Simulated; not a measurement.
# F6CdPd, PBE with spin-orbit coupling: a self-consistent calculation at fixed positions

Program: an electronic-structure code (development build), plane waves with its own PAW datasets. The cell is strained, with displaced atoms. It was generated, and needn't be a real material.

## Input

Lengths are in Å, energies in eV and positions fractional. Keys for the starting density, mixing and convergence are left out.

```yaml
crystal:
  lattice:
    - [5.011976, -0.007763, -0.087205]
    - [-2.590571, 1.434875, 4.885609]
    - [2.512711, -4.418984, -0.006267]
  atoms:
    - { symbol: F, position: [0.254933, 0.742435, 0.902134] }
    - { symbol: F, position: [0.915364, 0.740643, 0.598423] }
    - { symbol: F, position: [0.576611, 0.75791, 0.248961] }
    - { symbol: F, position: [0.761437, 0.254285, 0.086797] }
    - { symbol: F, position: [0.087639, 0.25732, 0.423483] }
    - { symbol: F, position: [0.41767, 0.253726, 0.751655] }
    - { symbol: Cd, position: [0.498021, 0.514981, 0.514924] }
    - { symbol: Pd, position: [0.017185, 0.995727, 0.995138], spin: 1, spin_axis: [0.4943, -0.86929, -0.00123] }
kpoints:
  mp_grid: { grid: [4, 4, 4], shift: [0.5, 0.5, 0.0] }
magnetization:
  noncollinear: true
  spin_orbit: true
scf:
  occupations: { method: cold, width: 0.0862 }
hamiltonian:
  pseudopotentials: { kind: paw_fr }
  xc: pbe
basis:
  ecutwfc: 420
```

## Result

- Free energy: -20077.0487 eV per cell, -2509.6311 eV per atom (its zero depends on the PAW datasets)
- Energy extrapolated to zero smearing: -20077.0487 eV per cell
- Valence electrons: 80
- k-points at the start of the run: 64
- Spin: spinor wavefunctions, with every site's spin moment under 0.01 μB

Electrons near each atom are the smooth valence density's integral over a sphere (radii in Å: F 0.96, Cd 1.40, Pd 1.40). The spheres may overlap, only waves up to 11 Å⁻¹ are summed, and the values aren't ionic charges.

| Atom | Electrons |
|---|---|
| F 1 | 6.68 |
| F 2 | 6.67 |
| F 3 | 6.63 |
| F 4 | 6.60 |
| F 5 | 6.65 |
| F 6 | 6.65 |
| Cd 7 | 19.12 |
| Pd 8 | 17.07 |

Long-wave Fourier components of the smooth valence density, as its integral over the cell times exp(-iG·r), in electrons:

| h k l | d, Å | Re | Im |
|---|---|---|---|
| 0 1 0 | 4.852 | -2.93 | 1.90 |
| 0 0 1 | 4.245 | -2.07 | 2.98 |
| 1 -1 1 | 4.205 | -0.87 | -0.83 |
| 1 0 0 | 4.125 | -2.16 | -1.96 |
| 1 -1 0 | 3.799 | 27.3 | 0.82 |
| 0 1 -1 | 3.747 | 29.0 | 0.72 |
| 1 0 1 | 3.707 | 28.3 | -1.29 |
| 0 1 1 | 2.832 | 22.9 | -2.14 |
| 1 -2 1 | 2.825 | 23.9 | -1.20 |
| 1 1 0 | 2.740 | 22.5 | -2.20 |
| 1 -1 2 | 2.542 | 7.70 | -1.08 |
| 1 0 -1 | 2.534 | 7.15 | -0.03 |
| 2 -1 1 | 2.505 | 6.09 | -1.27 |
| 1 -2 0 | 2.463 | -1.63 | -2.93 |

This state isn't known to be the ground state.
